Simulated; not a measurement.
# Ag4S4C4N4, a composed functional: a self-consistent calculation at fixed positions

Program: an electronic-structure code (development build), plane waves with its own PAW datasets. The cell is strained, with displaced atoms. It was generated, and needn't be a real material.

## Input

Lengths are in Å, energies in eV and positions fractional. Keys for the starting density, mixing and convergence are left out.

```yaml
crystal:
  lattice:
    - [4.286739, 4.092698, 0.168584]
    - [4.341819, -4.153246, 0.229938]
    - [0.155573, 0.059126, -8.343735]
  atoms:
    - { symbol: Ag, position: [0.441604, 0.763934, 0.888431] }
    - { symbol: Ag, position: [0.233159, 0.53486, 0.595102] }
    - { symbol: Ag, position: [0.528928, 0.216403, 0.11728] }
    - { symbol: Ag, position: [0.768748, 0.435917, 0.403215] }
    - { symbol: S, position: [0.682698, 0.785204, 0.206614] }
    - { symbol: S, position: [0.247629, 0.299707, 0.302271] }
    - { symbol: S, position: [0.303268, 0.24416, 0.805399] }
    - { symbol: S, position: [0.764824, 0.688821, 0.689369] }
    - { symbol: C, position: [0.959977, 0.753154, 0.103558] }
    - { symbol: C, position: [0.273284, 0.027626, 0.402877] }
    - { symbol: C, position: [0.043142, 0.256311, 0.874339] }
    - { symbol: C, position: [0.761852, 0.948031, 0.616011] }
    - { symbol: "N", position: [0.149225, 0.706766, 0.04252] }
    - { symbol: "N", position: [0.2561, 0.836633, 0.475813] }
    - { symbol: "N", position: [0.8515, 0.261986, 0.9738] }
    - { symbol: "N", position: [0.754519, 0.161143, 0.538716] }
kpoints:
  mp_grid: { grid: [3, 3, 2], shift: [0.5, 0.5, 0.0] }
magnetization:
  spin_polarized: false
scf:
  occupations: { method: fermi_dirac }
  lower_state_search: "off"
hamiltonian:
  pseudopotentials: { kind: paw }
  xc: { exchange: { slater: 0.25, b88: 0.75 }, correlation: lda }
basis:
  ecutwfc: 420
```

## Result

- Free energy: -36632.0938 eV per cell, -2289.5059 eV per atom (its zero depends on the PAW datasets)
- Energy extrapolated to zero smearing: -36632.0938 eV per cell
- Valence electrons: 136
- k-points at the start of the run: 10
- Spin: not polarised

Electrons near each atom are the smooth valence density's integral over a sphere (radii in Å: Ag 1.40, S 1.32, C 1.06, N 1.02). The spheres may overlap, only waves up to 11 Å⁻¹ are summed, and the values aren't ionic charges.

| Atom | Electrons |
|---|---|
| Ag 1 | 17.92 |
| Ag 2 | 18.01 |
| Ag 3 | 18.03 |
| Ag 4 | 18.01 |
| S 5 | 5.28 |
| S 6 | 5.39 |
| S 7 | 5.63 |
| S 8 | 5.55 |
| C 9 | 4.27 |
| C 10 | 4.05 |
| C 11 | 4.08 |
| C 12 | 3.93 |
| N 13 | 5.11 |
| N 14 | 4.98 |
| N 15 | 4.78 |
| N 16 | 4.80 |

Long-wave Fourier components of the smooth valence density, as its integral over the cell times exp(-iG·r), in electrons:

| h k l | d, Å | Re | Im |
|---|---|---|---|
| 0 0 1 | 8.341 | -3.25 | -0.20 |
| 0 1 0 | 6.004 | -19.4 | -2.54 |
| 1 0 0 | 5.923 | -19.9 | -3.16 |
| 0 1 -1 | 4.942 | 38.8 | 4.22 |
| 1 0 -1 | 4.849 | -34.6 | -4.36 |
| 1 0 1 | 4.809 | 0.04 | -0.28 |
| 0 1 1 | 4.807 | -0.30 | -0.16 |
| 1 1 0 | 4.317 | 4.10 | 1.98 |
| 0 0 2 | 4.171 | 19.7 | -1.39 |
| 1 -1 0 | 4.122 | -22.5 | 2.11 |
| 1 1 -1 | 3.877 | -6.49 | -0.86 |
| 1 1 1 | 3.792 | 0.76 | 2.45 |
| 1 -1 1 | 3.716 | -34.1 | 2.01 |
| 1 -1 -1 | 3.675 | 34.6 | -1.98 |

This state isn't known to be the ground state.
